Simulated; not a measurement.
# O4Rb2Pr2, PBE: a self-consistent calculation at fixed positions

Program: an electronic-structure code (development build), plane waves with its own PAW datasets. The cell is a known structure type with other elements put in, then strained and with its atoms displaced. It was generated, and needn't be a real material.

## Input

Lengths are in Å, energies in eV and positions fractional. Keys for the starting density, mixing and convergence are left out.

```yaml
crystal:
  lattice:
    - [3.603143, -0.10314, -0.019769]
    - [-1.890893, 3.218668, 0.01553]
    - [-0.073864, 0.024358, 13.142681]
  atoms:
    - { symbol: O, position: [0.350726, 0.67399, 0.445273] }
    - { symbol: O, position: [0.666034, 0.366351, 0.934972] }
    - { symbol: O, position: [0.29101, 0.683045, 0.075661] }
    - { symbol: O, position: [0.652282, 0.332296, 0.568698] }
    - { symbol: Rb, position: [0.708591, 0.361928, 0.251256] }
    - { symbol: Rb, position: [0.368818, 0.694751, 0.767766] }
    - { symbol: Pr, position: [0.000732, 0.971432, 0.499361] }
    - { symbol: Pr, position: [0.028355, 0.982365, 0.994784] }
kpoints:
  mp_grid: { grid: [6, 6, 2], shift: [0.0, 0.5, 0.0] }
magnetization:
  spin_polarized: false
scf:
  occupations: { method: fermi_dirac, width: 0.0491 }
  lower_state_search: "off"
hamiltonian:
  pseudopotentials: { kind: paw }
  xc: pbe
basis:
  ecutwfc: 420
```

## Result

- Free energy: -22680.4359 eV per cell, -2835.0545 eV per atom (its zero depends on the PAW datasets)
- Energy extrapolated to zero smearing: -22680.3101 eV per cell
- Valence electrons: 68
- k-points at the start of the run: 36
- Spin: not polarised

Electrons near each atom are the smooth valence density's integral over a sphere (radii in Å: O 0.95, Rb 1.40, Pr 1.40). The spheres may overlap, only waves up to 11 Å⁻¹ are summed, and the values aren't ionic charges.

| Atom | Electrons |
|---|---|
| O 1 | 5.74 |
| O 2 | 5.76 |
| O 3 | 5.67 |
| O 4 | 5.68 |
| Rb 5 | 7.50 |
| Rb 6 | 7.51 |
| Pr 7 | 10.85 |
| Pr 8 | 10.89 |

Long-wave Fourier components of the smooth valence density, as its integral over the cell times exp(-iG·r), in electrons:

| h k l | d, Å | Re | Im |
|---|---|---|---|
| 0 0 1 | 13.142 | 0.62 | 0.43 |
| 0 0 2 | 6.571 | 22.2 | 1.28 |
| 0 0 3 | 4.381 | -3.51 | 1.35 |
| 0 0 4 | 3.285 | 19.7 | -0.96 |
| 1 -1 0 | 3.207 | -2.00 | -4.17 |
| 0 1 0 | 3.163 | -2.00 | 3.43 |
| 1 -1 -1 | 3.124 | -0.10 | -3.37 |
| 1 -1 1 | 3.108 | -2.13 | -0.06 |
| 0 1 1 | 3.078 | -1.35 | 1.35 |
| 0 1 -1 | 3.073 | 0.34 | -0.41 |
| 1 0 0 | 3.054 | -1.45 | -0.49 |
| 1 0 -1 | 2.980 | 0.78 | 0.56 |
| 1 0 1 | 2.970 | 2.02 | -3.67 |
| 1 -1 -2 | 2.895 | 9.64 | -5.50 |

This state isn't known to be the ground state.
